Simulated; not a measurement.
# PtK2Cl6, r2SCAN: a self-consistent calculation at fixed positions

Program: an electronic-structure code (development build), plane waves with its own PAW datasets. The cell is a known structure type with other elements put in, then strained and with its atoms displaced. It was generated, and needn't be a real material.

## Input

Lengths are in Å, energies in eV and positions fractional. Keys for the starting density, mixing and convergence are left out.

```yaml
crystal:
  lattice:
    - [-0.011525, 5.083638, 5.060316]
    - [5.065733, -0.014714, 5.063505]
    - [5.094403, 5.115496, -0.043383]
  atoms:
    - { symbol: Pt, position: [0.990977, 0.996017, 0.036509] }
    - { symbol: K, position: [0.22861, 0.25607, 0.282047] }
    - { symbol: K, position: [0.720648, 0.776201, 0.755933] }
    - { symbol: Cl, position: [0.757831, 0.246697, 0.224293] }
    - { symbol: Cl, position: [0.218123, 0.762468, 0.245177] }
    - { symbol: Cl, position: [0.26181, 0.769071, 0.727836] }
    - { symbol: Cl, position: [0.789207, 0.217053, 0.746648] }
    - { symbol: Cl, position: [0.252033, 0.234207, 0.761239] }
    - { symbol: Cl, position: [0.749996, 0.761752, 0.227176] }
kpoints:
  mp_grid: { grid: [3, 3, 3], shift: [0.0, 0.5, 0.5] }
magnetization:
  spin_polarized: false
scf:
  occupations: { method: fermi_dirac, width: 0.0215 }
  lower_state_search: "off"
hamiltonian:
  pseudopotentials: { kind: paw }
  xc: r2scan
basis:
  ecutwfc: 500
```

## Result

- Free energy: -22134.5509 eV per cell, -2459.3945 eV per atom (its zero depends on the PAW datasets)
- Energy extrapolated to zero smearing: -22134.5509 eV per cell
- Valence electrons: 78
- k-points at the start of the run: 14
- Spin: not polarised

Electrons near each atom are the smooth valence density's integral over a sphere (radii in Å: Pt 1.40, K 1.40, Cl 1.28). The spheres may overlap, only waves up to 11 Å⁻¹ are summed, and the values aren't ionic charges.

| Atom | Electrons |
|---|---|
| Pt 1 | 16.88 |
| K 2 | 7.78 |
| K 3 | 7.77 |
| Cl 4 | 6.26 |
| Cl 5 | 6.28 |
| Cl 6 | 6.11 |
| Cl 7 | 6.15 |
| Cl 8 | 6.13 |
| Cl 9 | 6.15 |

Long-wave Fourier components of the smooth valence density, as the integral over the cell of the density times exp(-iG·r), in electrons:

| h k l | d, Å | Re | Im |
|---|---|---|---|
| 0 0 1 | 5.920 | 15.2 | -3.07 |
| 0 1 0 | 5.875 | 19.9 | 0.38 |
| 1 0 0 | 5.871 | 17.4 | 0.70 |
| 1 1 1 | 5.853 | 17.6 | -2.04 |
| 1 0 1 | 5.107 | 11.8 | -1.82 |
| 0 1 1 | 5.086 | 11.7 | 0.46 |
| 1 1 0 | 5.083 | 11.6 | -0.46 |
| 0 1 -1 | 3.619 | 14.7 | 1.51 |
| 1 0 -1 | 3.610 | 14.1 | 8.55 |
| 1 1 2 | 3.610 | 14.0 | -8.46 |
| 1 -1 0 | 3.598 | 15.2 | 4.03 |
| 2 1 1 | 3.586 | 15.3 | -0.88 |
| 1 2 1 | 3.581 | 14.8 | -2.68 |
| 1 0 2 | 3.090 | 12.1 | -4.33 |

This state isn't known to be the ground state.
